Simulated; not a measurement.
# AgGa2P4, r2SCAN: a self-consistent calculation at fixed positions

Program: an electronic-structure code (development build), plane waves with its own PAW datasets. The cell is a known structure type with other elements put in, then strained and with its atoms displaced. It was generated, and needn't be a real material.

## Input

Lengths are in Å, energies in eV and positions fractional. Keys for the starting density, mixing and convergence are left out.

```yaml
crystal:
  lattice:
    - [-0.046873, 4.985479, -0.003632]
    - [5.220548, -0.046873, -0.047149]
    - [2.632532, 2.472823, -5.062552]
  atoms:
    - { symbol: Ag, position: [0.994379, 0.961522, 0.018124] }
    - { symbol: Ga, position: [0.763554, 0.256299, 0.473984] }
    - { symbol: Ga, position: [0.481273, 0.492191, 0.002665] }
    - { symbol: P, position: [0.345804, 0.368637, 0.742483] }
    - { symbol: P, position: [0.610002, 0.133813, 0.264799] }
    - { symbol: P, position: [0.88113, 0.867789, 0.738127] }
    - { symbol: P, position: [0.152892, 0.586375, 0.280537] }
kpoints:
  mp_grid: { grid: [4, 4, 4], shift: [0.0, 0.5, 0.5] }
magnetization:
  spin_polarized: false
scf:
  occupations: { method: fermi_dirac }
  lower_state_search: "off"
hamiltonian:
  pseudopotentials: { kind: paw }
  xc: r2scan
basis:
  ecutwfc: 500
```

## Result

- Free energy: -18216.9498 eV per cell, -2602.4214 eV per atom (its zero depends on the PAW datasets)
- Energy extrapolated to zero smearing: -18216.8906 eV per cell
- Valence electrons: 65
- k-points at the start of the run: 32
- Spin: not polarised

Electrons near each atom are the smooth valence density's integral over a sphere (radii in Å: Ag 1.40, Ga 1.40, P 1.39). The spheres may overlap, only waves up to 11 Å⁻¹ are summed, and the values aren't ionic charges.

| Atom | Electrons |
|---|---|
| Ag 1 | 18.58 |
| Ga 2 | 12.96 |
| Ga 3 | 12.83 |
| P 4 | 4.60 |
| P 5 | 4.84 |
| P 6 | 4.68 |
| P 7 | 4.92 |

Long-wave Fourier components of the smooth valence density, as its integral over the cell times exp(-iG·r), in electrons:

| h k l | d, Å | Re | Im |
|---|---|---|---|
| 0 0 1 | 5.037 | 14.8 | -3.81 |
| 0 1 1 | 4.669 | 2.84 | 12.9 |
| 0 1 0 | 4.600 | 3.34 | -8.34 |
| 1 0 1 | 4.471 | 5.28 | -11.6 |
| 1 0 0 | 4.465 | 5.64 | 8.97 |
| 1 -1 0 | 3.638 | 13.9 | -0.97 |
| 1 1 1 | 3.572 | 13.8 | 2.10 |
| 1 -1 -1 | 2.965 | 30.2 | -9.03 |
| 1 -1 1 | 2.933 | 30.2 | 4.03 |
| 1 1 2 | 2.933 | 30.0 | -2.88 |
| 1 1 0 | 2.895 | 28.9 | 10.1 |
| 0 1 2 | 2.847 | 5.92 | -8.35 |
| 0 1 -1 | 2.801 | 4.68 | 11.7 |
| 1 0 2 | 2.787 | 1.20 | 5.93 |

This state isn't known to be the ground state.
